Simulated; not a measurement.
# PrS2Rb, PBE: a self-consistent calculation at fixed positions

Program: an electronic-structure code (development build), plane waves with its own PAW datasets. The cell matches entry 4030792 of the Crystallography Open Database, at 1.011 times its volume per atom.

## Input

Lengths are in Å, energies in eV and positions fractional. Keys for the starting density, mixing and convergence are left out.

```yaml
crystal:
  lattice:
    - [4.236994, 0.0, 0.0]
    - [-2.118497, 3.669352, 0.0]
    - [-2.118497, 1.223117, 7.661251]
  atoms:
    - { symbol: Pr, position: [0.5, 0.5, 0.5] }
    - { symbol: S, position: [0.2329, 0.7671, 0.6987] }
    - { symbol: S, position: [0.7671, 0.2329, 0.3013] }
    - { symbol: Rb, position: [0.0, 0.0, 0.0] }
kpoints:
  mp_grid: { grid: [5, 5, 3], shift: [0.5, 0.5, 0.0] }
magnetization:
  spin_polarized: false
scf:
  occupations: { method: fermi_dirac }
  lower_state_search: "off"
hamiltonian:
  pseudopotentials: { kind: paw }
  xc: pbe
basis:
  ecutwfc: 420
```

## Result

- Free energy: -12012.7302 eV per cell, -3003.1826 eV per atom (its zero depends on the PAW datasets)
- Energy extrapolated to zero smearing: -12012.4739 eV per cell
- Valence electrons: 34
- k-points at the start of the run: 24
- Spin: not polarised

Electrons near each atom are the smooth valence density's integral over a sphere (radii in Å: Pr 1.40, S 1.32, Rb 1.40). The spheres may overlap, only waves up to 11 Å⁻¹ are summed, and the values aren't ionic charges.

| Atom | Electrons |
|---|---|
| Pr 1 | 10.35 |
| S 2 | 5.34 |
| S 3 | 5.34 |
| Rb 4 | 7.47 |

Long-wave Fourier components of the smooth valence density, as its integral over the cell times exp(-iG·r), in electrons:

| h k l | d, Å | Re | Im |
|---|---|---|---|
| 0 0 1 | 7.661 | -6.82 | 0.00 |
| 0 0 2 | 3.831 | 6.77 | 0.00 |
| 0 1 0 | 3.623 | -1.07 | 0.00 |
| 1 0 0 | 3.623 | -1.07 | 0.00 |
| 1 -1 -1 | 3.623 | -1.07 | 0.00 |
| 1 0 -1 | 3.495 | 5.10 | 0.00 |
| 0 1 1 | 3.495 | 5.10 | 0.00 |
| 1 -1 0 | 3.495 | 5.10 | 0.00 |
| 1 0 1 | 3.093 | 15.4 | 0.00 |
| 0 1 -1 | 3.093 | 15.4 | 0.00 |
| 1 -1 -2 | 3.093 | 15.4 | 0.00 |
| 0 1 2 | 2.868 | 1.18 | 0.00 |
| 1 0 -2 | 2.868 | 1.18 | 0.00 |
| 1 -1 1 | 2.868 | 1.18 | 0.00 |

This state isn't known to be the ground state.
